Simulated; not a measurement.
# Se2Ge2Hf2SiLiO, a composed functional: a self-consistent calculation at fixed positions

Program: an electronic-structure code (development build), plane waves with its own PAW datasets. The cell is a stack of two films. It was generated, and needn't be a real material.

## Input

Lengths are in Å, energies in eV and positions fractional. Keys for the starting density, mixing and convergence are left out.

```yaml
crystal:
  lattice:
    - [3.723158, 0.079371, -0.080262]
    - [0.079371, 3.918757, 0.016575]
    - [-0.238762, 0.049308, 11.005472]
  atoms:
    - { symbol: Se, position: [0.464924, 0.78942, 0.328939] }
    - { symbol: Se, position: [0.984563, 0.333473, 0.178823] }
    - { symbol: Ge, position: [0.510143, 0.282798, 0.576564] }
    - { symbol: Ge, position: [0.01806, 0.791553, 0.583561] }
    - { symbol: Hf, position: [0.525959, 0.851436, 0.081228] }
    - { symbol: Hf, position: [0.043969, 0.32716, 0.397763] }
    - { symbol: Si, position: [0.847659, 0.831089, 0.752809] }
    - { symbol: Li, position: [0.253501, 0.291922, 0.759173] }
    - { symbol: O, position: [0.203536, 0.849077, 0.893073] }
kpoints:
  mp_grid: { grid: [5, 5, 2], shift: [0.5, 0.5, 0.0] }
magnetization:
  spin_polarized: false
scf:
  occupations: { method: fermi_dirac, width: 0.032 }
  lower_state_search: "off"
hamiltonian:
  pseudopotentials: { kind: paw }
  xc: { exchange: { pbe: 0.79, rpbe: 0.21 }, correlation: pbe }
total_charge: 2
basis:
  ecutwfc: 420
```

## Result

- Free energy: -52415.2355 eV per cell, -5823.9151 eV per atom (its zero depends on the PAW datasets)
- Energy extrapolated to zero smearing: -52415.2301 eV per cell
- Valence electrons: 123
- k-points at the start of the run: 26
- Spin: not polarised

Electrons near each atom are the smooth valence density's integral over a sphere (radii in Å: Se 1.40, Ge 1.40, Hf 1.40, Si 1.40, Li 1.40, O 0.95). The spheres may overlap, only waves up to 11 Å⁻¹ are summed, and the values aren't ionic charges.

| Atom | Electrons |
|---|---|
| Se 1 | 15.14 |
| Se 2 | 15.19 |
| Ge 3 | 13.02 |
| Ge 4 | 13.37 |
| Hf 5 | 23.48 |
| Hf 6 | 24.06 |
| Si 7 | 3.50 |
| Li 8 | 2.89 |
| O 9 | 5.46 |

Long-wave Fourier components of the smooth valence density, as its integral over the cell times exp(-iG·r), in electrons:

| h k l | d, Å | Re | Im |
|---|---|---|---|
| 0 0 1 | 10.997 | -17.8 | -31.6 |
| 0 0 2 | 5.499 | 10.8 | -11.6 |
| 0 1 0 | 3.916 | 3.15 | 3.05 |
| 1 0 0 | 3.718 | 2.24 | -9.79 |
| 0 1 1 | 3.701 | 11.0 | 25.7 |
| 0 1 -1 | 3.677 | 19.1 | 15.4 |
| 0 0 3 | 3.666 | 3.81 | -11.6 |
| 1 0 -1 | 3.570 | -20.1 | 5.55 |
| 1 0 1 | 3.477 | -17.6 | 4.90 |
| 0 1 2 | 3.205 | 13.5 | -4.58 |
| 0 1 -2 | 3.175 | -1.91 | 12.4 |
| 1 0 -2 | 3.144 | -20.3 | -13.9 |
| 1 0 2 | 3.020 | 7.85 | 14.5 |
| 1 1 0 | 2.755 | -19.8 | -25.6 |

This state isn't known to be the ground state.
